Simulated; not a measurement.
# PbO6Li8, PBE: a self-consistent calculation at fixed positions

Program: an electronic-structure code (development build), plane waves with its own PAW datasets. The cell is strained, with displaced atoms. It was generated, and needn't be a real material.

## Input

Lengths are in Å, energies in eV and positions fractional. Keys for the starting density, mixing and convergence are left out.

```yaml
crystal:
  lattice:
    - [5.525592, -0.004109, 0.004679]
    - [-2.766355, 4.883738, 0.00238]
    - [0.00677, -3.24933, 5.202369]
  atoms:
    - { symbol: Pb, position: [0.994287, 0.999496, 0.004984] }
    - { symbol: O, position: [0.368839, 0.130954, 0.244021] }
    - { symbol: O, position: [0.134258, 0.500569, 0.25326] }
    - { symbol: O, position: [0.772582, 0.867484, 0.25576] }
    - { symbol: O, position: [0.61548, 0.881802, 0.777769] }
    - { symbol: O, position: [0.855294, 0.451441, 0.743466] }
    - { symbol: O, position: [0.227945, 0.14512, 0.765295] }
    - { symbol: Li, position: [0.350903, 0.696417, 0.062589] }
    - { symbol: Li, position: [0.630402, 0.273992, 0.944519] }
    - { symbol: Li, position: [0.500007, 0.600238, 0.363718] }
    - { symbol: Li, position: [0.770968, 0.241079, 0.364661] }
    - { symbol: Li, position: [0.082146, 0.898747, 0.374206] }
    - { symbol: Li, position: [0.514591, 0.423234, 0.647397] }
    - { symbol: Li, position: [0.221737, 0.719577, 0.614458] }
    - { symbol: Li, position: [0.884066, 0.1264, 0.647676] }
kpoints:
  mp_grid: { grid: [4, 4, 4], shift: [0.0, 0.0, 0.0] }
magnetization:
  spin_polarized: false
scf:
  occupations: { method: fermi_dirac }
  lower_state_search: "off"
hamiltonian:
  pseudopotentials: { kind: paw }
  xc: pbe
basis:
  ecutwfc: 420
```

## Result

- Free energy: -16958.1481 eV per cell, -1130.5432 eV per atom (its zero depends on the PAW datasets)
- Energy extrapolated to zero smearing: -16958.1481 eV per cell
- Valence electrons: 74
- k-points at the start of the run: 36
- Spin: not polarised

Electrons near each atom are the smooth valence density's integral over a sphere (radii in Å: Pb 1.40, O 0.95, Li 1.40). The spheres may overlap, only waves up to 11 Å⁻¹ are summed, and the values aren't ionic charges.

| Atom | Electrons |
|---|---|
| Pb 1 | 12.33 |
| O 2 | 5.69 |
| O 3 | 5.70 |
| O 4 | 5.74 |
| O 5 | 5.70 |
| O 6 | 5.67 |
| O 7 | 5.68 |
| Li 8 | 3.15 |
| Li 9 | 3.38 |
| Li 10 | 3.84 |
| Li 11 | 3.72 |
| Li 12 | 4.09 |
| Li 13 | 3.66 |
| Li 14 | 3.60 |
| Li 15 | 4.38 |

Long-wave Fourier components of the smooth valence density, as its integral over the cell times exp(-iG·r), in electrons:

| h k l | d, Å | Re | Im |
|---|---|---|---|
| 0 0 1 | 5.205 | 6.94 | -0.43 |
| 0 1 -1 | 4.657 | 6.01 | 0.14 |
| 1 -1 0 | 4.598 | 8.68 | 2.50 |
| 1 0 0 | 4.596 | 7.88 | 0.66 |
| 0 1 0 | 4.143 | 11.8 | -2.28 |
| 1 -1 1 | 4.097 | 10.2 | -1.70 |
| 1 0 -1 | 4.088 | 11.2 | 0.84 |
| 0 1 -2 | 3.046 | 3.04 | 0.30 |
| 1 0 1 | 3.034 | -0.38 | -0.98 |
| 1 -1 -1 | 3.031 | 3.73 | 2.16 |
| 1 -2 1 | 2.806 | -7.81 | 0.36 |
| 1 1 -1 | 2.802 | -9.70 | -0.76 |
| 2 -1 0 | 2.763 | -3.83 | -0.67 |
| 0 1 1 | 2.633 | 10.8 | -0.79 |

This state isn't known to be the ground state.
